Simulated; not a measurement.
# Pb2Cl2F2, PBE: a self-consistent calculation at fixed positions

Program: an electronic-structure code (development build), plane waves with its own PAW datasets. The cell is disordered. It was generated, and needn't be a real material.

## Input

Lengths are in Å, energies in eV and positions fractional. Keys for the starting density, mixing and convergence are left out.

```yaml
crystal:
  lattice:
    - [4.913335, 0.151412, -0.786239]
    - [0.613041, 5.45763, 0.275723]
    - [-0.645534, 0.188255, 4.834554]
  atoms:
    - { symbol: Pb, position: [0.04465, 0.269226, 0.274841] }
    - { symbol: Pb, position: [0.661139, 0.134474, 0.684398] }
    - { symbol: Cl, position: [0.369687, 0.680063, 0.481049] }
    - { symbol: Cl, position: [0.258675, 0.902762, 0.922719] }
    - { symbol: F, position: [0.729374, 0.799529, 0.293748] }
    - { symbol: F, position: [0.529297, 0.518511, 0.081574] }
kpoints:
  mp_grid: { grid: [4, 4, 4], shift: [0.0, 0.5, 0.0] }
magnetization:
  spin_polarized: false
scf:
  occupations: { method: fermi_dirac }
  lower_state_search: "off"
hamiltonian:
  pseudopotentials: { kind: paw }
  xc: pbe
basis:
  ecutwfc: 420
```

## Result

- Free energy: -27586.0058 eV per cell, -4597.6676 eV per atom (its zero depends on the PAW datasets)
- Energy extrapolated to zero smearing: -27585.9657 eV per cell
- Valence electrons: 56
- k-points at the start of the run: 32
- Spin: not polarised

Electrons near each atom are the smooth valence density's integral over a sphere (radii in Å: Pb 1.40, Cl 1.28, F 0.96). The spheres may overlap, only waves up to 11 Å⁻¹ are summed, and the values aren't ionic charges.

| Atom | Electrons |
|---|---|
| Pb 1 | 11.79 |
| Pb 2 | 11.80 |
| Cl 3 | 6.13 |
| Cl 4 | 6.12 |
| F 5 | 6.60 |
| F 6 | 6.60 |

Long-wave Fourier components of the smooth valence density, as its integral over the cell times exp(-iG·r), in electrons:

| h k l | d, Å | Re | Im |
|---|---|---|---|
| 0 1 0 | 5.413 | 3.72 | -3.72 |
| 1 0 0 | 4.709 | -6.58 | 4.27 |
| 0 0 1 | 4.646 | -2.52 | -8.21 |
| 1 0 -1 | 3.949 | 0.00 | 5.26 |
| 1 1 0 | 3.873 | 5.74 | -5.57 |
| 0 1 1 | 3.748 | -0.21 | 10.8 |
| 0 1 -1 | 3.338 | -5.47 | -7.65 |
| 1 -1 0 | 3.300 | 0.58 | 11.8 |
| 1 1 -1 | 3.245 | 16.7 | -13.9 |
| 1 -1 -1 | 3.139 | -4.49 | 7.98 |
| 1 0 1 | 2.902 | -2.45 | -10.0 |
| 1 1 1 | 2.763 | -6.86 | 2.71 |
| 0 2 0 | 2.707 | -7.24 | -2.79 |
| 1 2 0 | 2.528 | -4.73 | 4.68 |

This state isn't known to be the ground state.
